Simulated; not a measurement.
# Br4Li4O8H16, r2SCAN: a self-consistent calculation at fixed positions

Program: an electronic-structure code (development build), plane waves with its own PAW datasets. The cell is strained, with displaced atoms. It was generated, and needn't be a real material.

## Input

Lengths are in Å, energies in eV and positions fractional. Keys for the starting density, mixing and convergence are left out.

```yaml
crystal:
  lattice:
    - [8.179605, -6.1127, 0.220176]
    - [2.514395, 5.830593, -0.041558]
    - [0.918871, 2.642772, 5.65232]
  atoms:
    - { symbol: Br, position: [0.131715, 0.255509, 0.236726] }
    - { symbol: Br, position: [0.616596, 0.75566, 0.209877] }
    - { symbol: Br, position: [0.37495, 0.260293, 0.762594] }
    - { symbol: Br, position: [0.866942, 0.708183, 0.779495] }
    - { symbol: Li, position: [0.152476, 0.545128, 0.458485] }
    - { symbol: Li, position: [0.652247, 0.034114, 0.482831] }
    - { symbol: Li, position: [0.3409, 0.961782, 0.515685] }
    - { symbol: Li, position: [0.849822, 0.460397, 0.514847] }
    - { symbol: O, position: [0.497307, 0.232038, 0.279422] }
    - { symbol: O, position: [0.999403, 0.727989, 0.310823] }
    - { symbol: O, position: [0.004199, 0.281679, 0.703005] }
    - { symbol: O, position: [0.502207, 0.775554, 0.693037] }
    - { symbol: O, position: [0.309984, 0.776776, 0.304484] }
    - { symbol: O, position: [0.795652, 0.275424, 0.271988] }
    - { symbol: O, position: [0.192225, 0.712516, 0.709975] }
    - { symbol: O, position: [0.696587, 0.218318, 0.695505] }
    - { symbol: H, position: [0.489267, 0.348325, 0.310567] }
    - { symbol: H, position: [0.990351, 0.874643, 0.308437] }
    - { symbol: H, position: [0.01671, 0.165848, 0.685691] }
    - { symbol: H, position: [0.530677, 0.640489, 0.68037] }
    - { symbol: H, position: [0.397256, 0.797736, 0.307355] }
    - { symbol: H, position: [0.89453, 0.287166, 0.295061] }
    - { symbol: H, position: [0.099414, 0.727261, 0.689717] }
    - { symbol: H, position: [0.58961, 0.218689, 0.720378] }
    - { symbol: H, position: [0.281688, 0.89712, 0.143806] }
    - { symbol: H, position: [0.787273, 0.437111, 0.132115] }
    - { symbol: H, position: [0.210938, 0.603348, 0.852839] }
    - { symbol: H, position: [0.718256, 0.069721, 0.873383] }
    - { symbol: H, position: [0.480845, 0.267964, 0.124562] }
    - { symbol: H, position: [0.982286, 0.757605, 0.125343] }
    - { symbol: H, position: [0.00681, 0.237549, 0.865691] }
    - { symbol: H, position: [0.524386, 0.728017, 0.86813] }
kpoints:
  mp_grid: { grid: [2, 3, 3], shift: [0.5, 0.5, 0.5] }
magnetization:
  spin_polarized: false
scf:
  occupations: { method: fermi_dirac }
  lower_state_search: "off"
hamiltonian:
  pseudopotentials: { kind: paw }
  xc: r2scan
basis:
  ecutwfc: 500
```

## Result

- Free energy: -16810.7919 eV per cell, -525.3372 eV per atom (its zero depends on the PAW datasets)
- Energy extrapolated to zero smearing: -16810.7919 eV per cell
- Valence electrons: 104
- k-points at the start of the run: 9
- Spin: not polarised

Electrons near each atom are the smooth valence density's integral over a sphere (radii in Å: Br 1.40, Li 1.40, O 0.95, H 0.66). The spheres may overlap, only waves up to 11 Å⁻¹ are summed, and the values aren't ionic charges.

| Atom | Electrons |
|---|---|
| Br 1 | 6.12 |
| Br 2 | 6.12 |
| Br 3 | 6.11 |
| Br 4 | 6.12 |
| Li 5 | 3.13 |
| Li 6 | 3.10 |
| Li 7 | 3.01 |
| Li 8 | 3.10 |
| O 9 | 6.19 |
| O 10 | 5.95 |
| O 11 | 6.20 |
| O 12 | 5.96 |
| O 13 | 6.10 |
| O 14 | 5.96 |
| O 15 | 6.12 |
| O 16 | 5.79 |
| H 17 | 1.36 |
| H 18 | 1.09 |
| H 19 | 1.50 |
| H 20 | 0.96 |
| H 21 | 1.35 |
| H 22 | 0.99 |
| H 23 | 1.05 |
| H 24 | 0.73 |
| H 25 | 0.90 |
| H 26 | 0.89 |
| H 27 | 1.24 |
| H 28 | 0.69 |
| H 29 | 1.22 |
| H 30 | 0.76 |
| H 31 | 1.12 |
| H 32 | 0.92 |

Long-wave Fourier components of the smooth valence density, as its integral over the cell times exp(-iG·r), in electrons:

| h k l | d, Å | Re | Im |
|---|---|---|---|
| 1 0 0 | 9.932 | -0.91 | -0.07 |
| 0 0 1 | 5.673 | -17.0 | -0.51 |
| 0 1 0 | 5.592 | -2.29 | -0.01 |
| 1 -1 0 | 5.364 | -19.6 | -0.09 |
| 0 1 1 | 5.249 | -0.89 | -2.51 |
| 1 -1 -1 | 5.093 | 19.7 | 0.03 |
| 2 0 0 | 4.966 | 4.93 | -0.72 |
| 1 0 -1 | 4.959 | -0.14 | 1.02 |
| 1 0 1 | 4.895 | -0.93 | 2.62 |
| 1 1 0 | 4.496 | 0.44 | -0.15 |
| 1 1 1 | 4.290 | -4.57 | -1.72 |
| 2 -1 0 | 4.159 | -0.39 | -1.84 |
| 2 -1 -1 | 4.047 | -0.46 | 1.91 |
| 2 0 -1 | 3.765 | 0.56 | 0.27 |

This state isn't known to be the ground state.
